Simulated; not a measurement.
# HoBaFe2Rh5, r2SCAN: a self-consistent calculation at fixed positions

Program: an electronic-structure code (development build), plane waves with its own PAW datasets. The cell is a known structure type with other elements put in, at an estimated volume. It was generated, and needn't be a real material.

## Input

Lengths are in Å, energies in eV and positions fractional. Keys for the starting density, mixing and convergence are left out.

```yaml
crystal:
  lattice:
    - [4.258821, 0.0, 0.0]
    - [0.0, 4.253852, 0.0]
    - [0.0, 0.0, 8.204387]
  atoms:
    - { symbol: Ho, position: [0.0, 0.0, 0.5] }
    - { symbol: Ba, position: [0.0, 0.0, 0.0] }
    - { symbol: Fe, position: [0.5, 0.5, 0.2634] }
    - { symbol: Fe, position: [0.5, 0.5, 0.7366] }
    - { symbol: Rh, position: [0.5, 0.5, 0.0] }
    - { symbol: Rh, position: [0.5, 0.0, 0.3153] }
    - { symbol: Rh, position: [0.5, 0.0, 0.6847] }
    - { symbol: Rh, position: [0.0, 0.5, 0.3121] }
    - { symbol: Rh, position: [0.0, 0.5, 0.6879] }
kpoints:
  mp_grid: { grid: [4, 4, 3], shift: [0.0, 0.0, 0.0] }
magnetization:
  spin_polarized: false
scf:
  occupations: { method: gaussian, width: 0.1506 }
  lower_state_search: standard
hamiltonian:
  pseudopotentials: { kind: paw }
  xc: r2scan
basis:
  ecutwfc: 500
```

## Result

- Free energy: -58334.2091 eV per cell, -6481.5788 eV per atom (its zero depends on the PAW datasets)
- Energy extrapolated to zero smearing: -58334.1069 eV per cell
- Valence electrons: 148
- k-points at the start of the run: 26 (the crystal's symmetry wasn't imposed)
- Spin: not polarised

Electrons near each atom are the smooth valence density's integral over a sphere (radii in Å: Ho 1.40, Ba 1.40, Fe 1.40, Rh 1.40). The spheres may overlap, only waves up to 11 Å⁻¹ are summed, and the values aren't ionic charges.

| Atom | Electrons |
|---|---|
| Ho 1 | 19.54 |
| Ba 2 | 7.52 |
| Fe 3 | 17.27 |
| Fe 4 | 17.27 |
| Rh 5 | 16.64 |
| Rh 6 | 16.72 |
| Rh 7 | 16.72 |
| Rh 8 | 16.72 |
| Rh 9 | 16.72 |

Long-wave Fourier components of the smooth valence density, as its integral over the cell times exp(-iG·r), in electrons:

| h k l | d, Å | Re | Im |
|---|---|---|---|
| 0 0 1 | 8.204 | -22.5 | 0.00 |
| 1 0 0 | 4.259 | -18.1 | 0.00 |
| 0 1 0 | 4.254 | -18.1 | 0.00 |
| 0 0 2 | 4.102 | -27.7 | 0.00 |
| 1 0 1 | 3.780 | -20.7 | 0.00 |
| 1 0 -1 | 3.780 | -20.7 | 0.00 |
| 0 1 1 | 3.776 | -21.6 | 0.00 |
| 0 1 -1 | 3.776 | -21.6 | 0.00 |
| 1 1 0 | 3.010 | 7.61 | 0.00 |
| 1 -1 0 | 3.010 | 7.61 | 0.00 |
| 1 0 2 | 2.954 | 27.9 | 0.00 |
| 1 0 -2 | 2.954 | 27.9 | 0.00 |
| 0 1 2 | 2.953 | 29.1 | 0.00 |
| 0 1 -2 | 2.953 | 29.1 | 0.00 |

This state isn't known to be the ground state.
